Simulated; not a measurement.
# Os2Pd4, r2SCAN: a self-consistent calculation at fixed positions

Program: an electronic-structure code (development build), plane waves with its own PAW datasets. The cell is a known structure type with other elements put in, at an estimated volume. It was generated, and needn't be a real material.

## Input

Lengths are in Å, energies in eV and positions fractional. Keys for the starting density, mixing and convergence are left out.

```yaml
crystal:
  lattice:
    - [5.10234057, 0.0, 0.0]
    - [0.0, 5.75365554, 0.0]
    - [0.0, 0.0, 2.75339529]
  atoms:
    - { symbol: Os, position: [0.0, 0.0, 0.0] }
    - { symbol: Os, position: [0.5, 0.5, 0.5] }
    - { symbol: Pd, position: [0.18045, 0.35889, 0.0] }
    - { symbol: Pd, position: [0.81955, 0.64111, 0.0] }
    - { symbol: Pd, position: [0.68045, 0.14111, 0.5] }
    - { symbol: Pd, position: [0.31955, 0.85889, 0.5] }
kpoints:
  mp_grid: { grid: [4, 3, 6], shift: [0.0, 0.5, 0.0] }
magnetization:
  spin_polarized: false
scf:
  occupations: { method: fermi_dirac }
  lower_state_search: "off"
hamiltonian:
  pseudopotentials: { kind: paw }
  xc: r2scan
basis:
  ecutwfc: 500
```

## Result

- Free energy: -50725.8280 eV per cell, -8454.3047 eV per atom (its zero depends on the PAW datasets)
- Energy extrapolated to zero smearing: -50725.7292 eV per cell
- Valence electrons: 104
- k-points at the start of the run: 24
- Spin: not polarised

Electrons near each atom are the smooth valence density's integral over a sphere (radii in Å: Os 1.40, Pd 1.40). The spheres may overlap, only waves up to 11 Å⁻¹ are summed, and the values aren't ionic charges.

| Atom | Electrons |
|---|---|
| Os 1 | 16.12 |
| Os 2 | 16.12 |
| Pd 3 | 18.22 |
| Pd 4 | 18.22 |
| Pd 5 | 18.22 |
| Pd 6 | 18.22 |

Long-wave Fourier components of the smooth valence density, as its integral over the cell times exp(-iG·r), in electrons:

| h k l | d, Å | Re | Im |
|---|---|---|---|
| 1 1 0 | 3.817 | 7.77 | 0.00 |
| 1 -1 0 | 3.817 | 7.77 | 0.00 |
| 0 2 0 | 2.877 | 8.44 | 0.00 |
| 2 0 0 | 2.551 | -10.8 | 0.00 |
| 1 2 0 | 2.506 | 35.0 | 0.00 |
| 1 -2 0 | 2.506 | -35.0 | 0.00 |
| 0 1 1 | 2.484 | -10.1 | 0.00 |
| 0 1 -1 | 2.484 | -10.1 | 0.00 |
| 1 0 1 | 2.423 | 30.1 | 0.00 |
| 1 0 -1 | 2.423 | 30.1 | 0.00 |
| 2 1 0 | 2.332 | -21.6 | 0.00 |
| 2 -1 0 | 2.332 | 21.6 | 0.00 |
| 1 1 1 | 2.233 | -24.2 | 0.00 |
| 1 1 -1 | 2.233 | -24.2 | 0.00 |

This state isn't known to be the ground state.
